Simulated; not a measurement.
# PdCl4Bi2, PBEsol with spin-orbit coupling: a self-consistent calculation at fixed positions

Program: an electronic-structure code (development build), plane waves with its own PAW datasets. The cell is a known structure type with other elements put in, at an estimated volume. It was generated, and needn't be a real material.

## Input

Lengths are in Å, energies in eV and positions fractional. Keys for the starting density, mixing and convergence are left out.

```yaml
crystal:
  lattice:
    - [7.321513, 0.0, 0.0]
    - [0.0, 7.321513, 0.0]
    - [0.0, 0.0, 4.376758]
  atoms:
    - { symbol: Pd, position: [0.0, 0.0, 0.0], spin: 1, spin_axis: [0.0, 0.0, 1.0] }
    - { symbol: Cl, position: [0.2278, 0.2278, 0.0] }
    - { symbol: Cl, position: [0.7722, 0.2278, 0.0] }
    - { symbol: Cl, position: [0.7722, 0.7722, 0.0] }
    - { symbol: Cl, position: [0.2278, 0.7722, 0.0] }
    - { symbol: Bi, position: [0.0, 0.5, 0.5] }
    - { symbol: Bi, position: [0.5, 0.0, 0.5] }
kpoints:
  mp_grid: { grid: [3, 3, 4], shift: [0.5, 0.5, 0.5] }
magnetization:
  noncollinear: true
  spin_orbit: true
scf:
  occupations: { method: fermi_dirac }
hamiltonian:
  pseudopotentials: { kind: paw_fr }
  xc: pbesol
basis:
  ecutwfc: 420
```

## Result

- Free energy: -35719.9530 eV per cell, -5102.8504 eV per atom (its zero depends on the PAW datasets)
- Energy extrapolated to zero smearing: -35719.9045 eV per cell
- Valence electrons: 76
- k-points at the start of the run: 6
- Spin: spinor wavefunctions, with every site's spin moment under 0.01 μB

Electrons near each atom are the smooth valence density's integral over a sphere (radii in Å: Pd 1.40, Cl 1.28, Bi 1.40). The spheres may overlap, only waves up to 11 Å⁻¹ are summed, and the values aren't ionic charges.

| Atom | Electrons |
|---|---|
| Pd 1 | 17.29 |
| Cl 2 | 6.15 |
| Cl 3 | 6.15 |
| Cl 4 | 6.15 |
| Cl 5 | 6.15 |
| Bi 6 | 12.65 |
| Bi 7 | 12.65 |

Long-wave Fourier components of the smooth valence density, as its integral over the cell times exp(-iG·r), in electrons:

| h k l | d, Å | Re | Im |
|---|---|---|---|
| 0 1 0 | 7.322 | 20.0 | 0.00 |
| 1 0 0 | 7.322 | 20.0 | 0.00 |
| 1 1 0 | 5.177 | -7.56 | 0.00 |
| 1 -1 0 | 5.177 | -7.56 | 0.00 |
| 0 0 1 | 4.377 | 13.3 | 0.00 |
| 0 1 1 | 3.757 | 15.9 | 0.00 |
| 0 1 -1 | 3.757 | 15.9 | 0.00 |
| 1 0 1 | 3.757 | 15.9 | 0.00 |
| 1 0 -1 | 3.757 | 15.9 | 0.00 |
| 0 2 0 | 3.661 | 15.2 | 0.00 |
| 2 0 0 | 3.661 | 15.2 | 0.00 |
| 1 1 1 | 3.342 | 30.3 | 0.00 |
| 1 1 -1 | 3.342 | 30.3 | 0.00 |
| 1 -1 1 | 3.342 | 30.3 | 0.00 |

This state isn't known to be the ground state.
